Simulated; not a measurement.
# HSnHf, PBE: a self-consistent calculation at fixed positions

Program: an electronic-structure code (development build), plane waves with its own PAW datasets. The cell is a known structure type with other elements put in, then strained and with its atoms displaced. It was generated, and needn't be a real material.

## Input

Lengths are in Å, energies in eV and positions fractional. Keys for the starting density, mixing and convergence are left out.

```yaml
crystal:
  lattice:
    - [-0.014567, 3.054815, 3.00015]
    - [2.972983, 0.002709, 2.982874]
    - [2.988148, 3.052704, -0.012455]
  atoms:
    - { symbol: H, position: [0.467121, 0.4756, 0.512578] }
    - { symbol: Sn, position: [0.956646, 0.990861, 0.087246] }
    - { symbol: Hf, position: [0.16595, 0.290621, 0.207034] }
kpoints:
  mp_grid: { grid: [5, 5, 5], shift: [0.0, 0.0, 0.0] }
magnetization:
  spin_polarized: false
scf:
  occupations: { method: fermi_dirac }
  lower_state_search: "off"
hamiltonian:
  pseudopotentials: { kind: paw }
  xc: pbe
basis:
  ecutwfc: 420
```

## Result

- Free energy: -21756.3958 eV per cell, -7252.1319 eV per atom (its zero depends on the PAW datasets)
- Energy extrapolated to zero smearing: -21756.3584 eV per cell
- Valence electrons: 41
- k-points at the start of the run: 63
- Spin: not polarised

Electrons near each atom are the smooth valence density's integral over a sphere (radii in Å: H 0.66, Sn 1.40, Hf 1.40). The spheres may overlap, only waves up to 11 Å⁻¹ are summed, and the values aren't ionic charges.

| Atom | Electrons |
|---|---|
| H 1 | 0.54 |
| Sn 2 | 13.03 |
| Hf 3 | 24.40 |

Long-wave Fourier components of the smooth valence density, as its integral over the cell times exp(-iG·r), in electrons:

| h k l | d, Å | Re | Im |
|---|---|---|---|
| 1 0 0 | 3.491 | 17.8 | -14.1 |
| 0 0 1 | 3.488 | 12.3 | -23.1 |
| 1 1 1 | 3.469 | -1.56 | 13.9 |
| 0 1 0 | 3.465 | 3.63 | -17.8 |
| 1 0 1 | 3.052 | -3.58 | -14.9 |
| 1 1 0 | 2.998 | -8.37 | -1.81 |
| 0 1 1 | 2.988 | -9.48 | -4.07 |
| 2 1 1 | 2.140 | 12.3 | 11.9 |
| 0 1 -1 | 2.137 | 16.5 | -3.25 |
| 1 1 2 | 2.135 | 13.5 | 5.65 |
| 1 -1 0 | 2.135 | 15.3 | 10.5 |
| 1 0 -1 | 2.127 | 17.0 | 7.66 |
| 1 2 1 | 2.106 | 17.9 | 2.89 |
| 2 0 1 | 1.836 | -6.39 | 2.45 |

This state isn't known to be the ground state.
